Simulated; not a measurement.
# HSbSiCa, r2SCAN with spin-orbit coupling: a self-consistent calculation at fixed positions

Program: an electronic-structure code (development build), plane waves with its own PAW datasets. The cell is a known structure type with other elements put in, at an estimated volume. It was generated, and needn't be a real material.

## Input

Lengths are in Å, energies in eV and positions fractional. Keys for the starting density, mixing and convergence are left out.

```yaml
crystal:
  lattice:
    - [4.261704, 0.0, 0.0]
    - [-2.130852, 3.690748, 0.0]
    - [0.0, 0.0, 4.961415]
  atoms:
    - { symbol: H, position: [0.6667, 0.3333, 0.925] }
    - { symbol: Sb, position: [0.3333, 0.6667, 0.4337] }
    - { symbol: Si, position: [0.6667, 0.3333, 0.5568] }
    - { symbol: Ca, position: [0.0, 0.0, 0.0] }
kpoints:
  mp_grid: { grid: [5, 5, 4], shift: [0.0, 0.0, 0.5] }
magnetization:
  noncollinear: true
  spin_orbit: true
scf:
  occupations: { method: fermi_dirac }
hamiltonian:
  pseudopotentials: { kind: paw_fr }
  xc: r2scan
basis:
  ecutwfc: 500
```

## Result

- Free energy: -8964.2978 eV per cell, -2241.0745 eV per atom (its zero depends on the PAW datasets)
- Energy extrapolated to zero smearing: -8964.2747 eV per cell
- Valence electrons: 30
- k-points at the start of the run: 30
- Spin: spinor wavefunctions, with every site's spin moment under 0.01 μB

Electrons near each atom are the smooth valence density's integral over a sphere (radii in Å: H 0.66, Sb 1.40, Si 1.40, Ca 1.40). The spheres may overlap, only waves up to 11 Å⁻¹ are summed, and the values aren't ionic charges.

| Atom | Electrons |
|---|---|
| H 1 | 0.64 |
| Sb 2 | 13.34 |
| Si 3 | 3.46 |
| Ca 4 | 8.39 |

Long-wave Fourier components of the smooth valence density, as its integral over the cell times exp(-iG·r), in electrons:

| h k l | d, Å | Re | Im |
|---|---|---|---|
| 0 0 1 | 4.961 | -4.95 | -3.66 |
| 0 1 0 | 3.691 | 0.03 | 6.77 |
| 1 0 0 | 3.691 | 0.03 | -6.77 |
| 1 -1 0 | 3.691 | 0.02 | 6.77 |
| 0 1 1 | 2.961 | 13.3 | -5.22 |
| 0 1 -1 | 2.961 | 6.02 | -8.16 |
| 1 0 1 | 2.961 | 6.02 | 8.16 |
| 1 0 -1 | 2.961 | 13.3 | 5.22 |
| 1 -1 1 | 2.961 | 13.3 | -5.22 |
| 1 -1 -1 | 2.961 | 6.03 | -8.16 |
| 0 0 2 | 2.481 | 10.4 | 5.54 |
| 1 1 0 | 2.131 | 10.9 | 0.00 |
| 1 -2 0 | 2.131 | 10.9 | 0.00 |
| 2 -1 0 | 2.131 | 10.9 | 0.00 |

This state isn't known to be the ground state.
